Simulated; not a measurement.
# Cs3GaF6, a composed functional: a self-consistent calculation at fixed positions

Program: an electronic-structure code (development build), plane waves with its own PAW datasets. The cell is a known structure type with other elements put in, at an estimated volume, with no exact symmetry. It was generated, and needn't be a real material.

## Input

Lengths are in Å, energies in eV and positions fractional. Keys for the starting density, mixing and convergence are left out.

```yaml
crystal:
  lattice:
    - [-0.00100526, 4.7915076, 4.79007494]
    - [4.78652341, 0.00418659, 4.78488208]
    - [4.79353919, 4.79332951, -0.00282818]
  atoms:
    - { symbol: Cs, position: [0.736117, 0.762775, 0.765072] }
    - { symbol: Cs, position: [0.214422, 0.290488, 0.228296] }
    - { symbol: Cs, position: [0.996612, 0.023491, 0.989963] }
    - { symbol: Ga, position: [0.496444, 0.520522, 0.488583] }
    - { symbol: F, position: [0.282175, 0.673259, 0.728196] }
    - { symbol: F, position: [0.677581, 0.253266, 0.707067] }
    - { symbol: F, position: [0.695396, 0.361262, 0.290984] }
    - { symbol: F, position: [0.336958, 0.692631, 0.25351] }
    - { symbol: F, position: [0.67292, 0.695476, 0.302558] }
    - { symbol: F, position: [0.2966, 0.296583, 0.697602] }
kpoints:
  mp_grid: { grid: [3, 3, 3], shift: [0.0, 0.5, 0.5] }
magnetization:
  spin_polarized: false
scf:
  occupations: { method: cold, width: 0.2769 }
  lower_state_search: "off"
hamiltonian:
  pseudopotentials: { kind: paw }
  xc: { exchange: { b88: 0.72, rpbe: 0.28 }, correlation: pbesol }
basis:
  ecutwfc: 420
```

## Result

- Free energy: -25777.8965 eV per cell, -2577.7897 eV per atom (its zero depends on the PAW datasets)
- Energy extrapolated to zero smearing: -25777.8965 eV per cell
- Valence electrons: 82
- k-points at the start of the run: 14
- Spin: not polarised

Electrons near each atom are the smooth valence density's integral over a sphere (radii in Å: Cs 1.40, Ga 1.40, F 0.96). The spheres may overlap, only waves up to 11 Å⁻¹ are summed, and the values aren't ionic charges.

| Atom | Electrons |
|---|---|
| Cs 1 | 6.69 |
| Cs 2 | 6.69 |
| Cs 3 | 6.75 |
| Ga 4 | 14.09 |
| F 5 | 6.71 |
| F 6 | 6.72 |
| F 7 | 6.82 |
| F 8 | 6.73 |
| F 9 | 6.83 |
| F 10 | 6.71 |

Long-wave Fourier components of the smooth valence density, as its integral over the cell times exp(-iG·r), in electrons:

| h k l | d, Å | Re | Im |
|---|---|---|---|
| 0 0 1 | 5.535 | -12.3 | -0.40 |
| 1 0 0 | 5.533 | -19.1 | -0.45 |
| 1 1 1 | 5.531 | -23.2 | -1.47 |
| 0 1 0 | 5.525 | -20.0 | 0.89 |
| 0 1 1 | 4.790 | 21.7 | 6.21 |
| 1 0 1 | 4.790 | 21.0 | 0.10 |
| 1 1 0 | 4.789 | 19.9 | -1.80 |
| 1 0 -1 | 3.390 | 12.2 | -3.70 |
| 1 1 2 | 3.389 | 14.3 | -0.16 |
| 2 1 1 | 3.388 | 16.9 | -2.59 |
| 0 1 -1 | 3.386 | 10.4 | -5.29 |
| 1 -1 0 | 3.385 | 15.3 | 5.82 |
| 1 2 1 | 3.384 | 16.6 | 0.95 |
| 0 1 2 | 2.891 | -2.53 | -2.71 |

This state isn't known to be the ground state.
